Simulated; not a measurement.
# HgSnCu2S4, PBE: a self-consistent calculation at fixed positions

Program: an electronic-structure code (development build), plane waves with its own PAW datasets. The cell is strained, with displaced atoms. It was generated, and needn't be a real material.

## Input

Lengths are in Å, energies in eV and positions fractional. Keys for the starting density, mixing and convergence are left out.

```yaml
crystal:
  lattice:
    - [0.030116, 5.644808, -0.037862]
    - [5.607833, 0.030116, -0.05537]
    - [2.872858, 2.874308, -5.544398]
  atoms:
    - { symbol: Hg, position: [0.994879, 0.997107, 0.995934] }
    - { symbol: Sn, position: [0.502124, 0.493076, 0.996679] }
    - { symbol: Cu, position: [0.244492, 0.740873, 0.508344] }
    - { symbol: Cu, position: [0.761986, 0.261963, 0.49523] }
    - { symbol: S, position: [0.597582, 0.602821, 0.276434] }
    - { symbol: S, position: [0.404598, 0.885505, 0.725232] }
    - { symbol: S, position: [0.122781, 0.118464, 0.281973] }
    - { symbol: S, position: [0.888305, 0.389657, 0.728591] }
kpoints:
  mp_grid: { grid: [4, 4, 4], shift: [0.5, 0.0, 0.5] }
magnetization:
  spin_polarized: false
scf:
  occupations: { method: fermi_dirac }
  lower_state_search: "off"
hamiltonian:
  pseudopotentials: { kind: paw }
  xc: pbe
basis:
  ecutwfc: 420
```

## Result

- Free energy: -36698.5236 eV per cell, -4587.3155 eV per atom (its zero depends on the PAW datasets)
- Energy extrapolated to zero smearing: -36698.5182 eV per cell
- Valence electrons: 96
- k-points at the start of the run: 32
- Spin: not polarised

Electrons near each atom are the smooth valence density's integral over a sphere (radii in Å: Hg 1.40, Sn 1.40, Cu 1.40, S 1.32). The spheres may overlap, only waves up to 11 Å⁻¹ are summed, and the values aren't ionic charges.

| Atom | Electrons |
|---|---|
| Hg 1 | 18.60 |
| Sn 2 | 12.30 |
| Cu 3 | 18.63 |
| Cu 4 | 18.61 |
| S 5 | 5.39 |
| S 6 | 5.37 |
| S 7 | 5.39 |
| S 8 | 5.45 |

Long-wave Fourier components of the smooth valence density, as its integral over the cell times exp(-iG·r), in electrons:

| h k l | d, Å | Re | Im |
|---|---|---|---|
| 0 0 1 | 5.497 | -9.26 | 1.09 |
| 1 0 1 | 5.048 | 4.26 | 1.28 |
| 0 1 1 | 5.035 | 5.89 | 0.31 |
| 1 0 0 | 4.994 | 6.69 | 0.45 |
| 0 1 0 | 4.956 | 2.95 | -0.40 |
| 1 1 1 | 3.999 | -7.35 | 2.43 |
| 1 -1 0 | 3.957 | -7.50 | 0.47 |
| 1 1 2 | 3.270 | 52.7 | 12.2 |
| 1 -1 -1 | 3.218 | 51.8 | 10.7 |
| 1 -1 1 | 3.205 | 51.0 | -12.0 |
| 1 1 0 | 3.198 | 51.1 | -11.3 |
| 0 1 2 | 3.095 | 5.59 | 0.29 |
| 1 0 2 | 3.092 | 4.38 | 1.07 |
| 1 0 -1 | 3.055 | 2.29 | 0.39 |

This state isn't known to be the ground state.
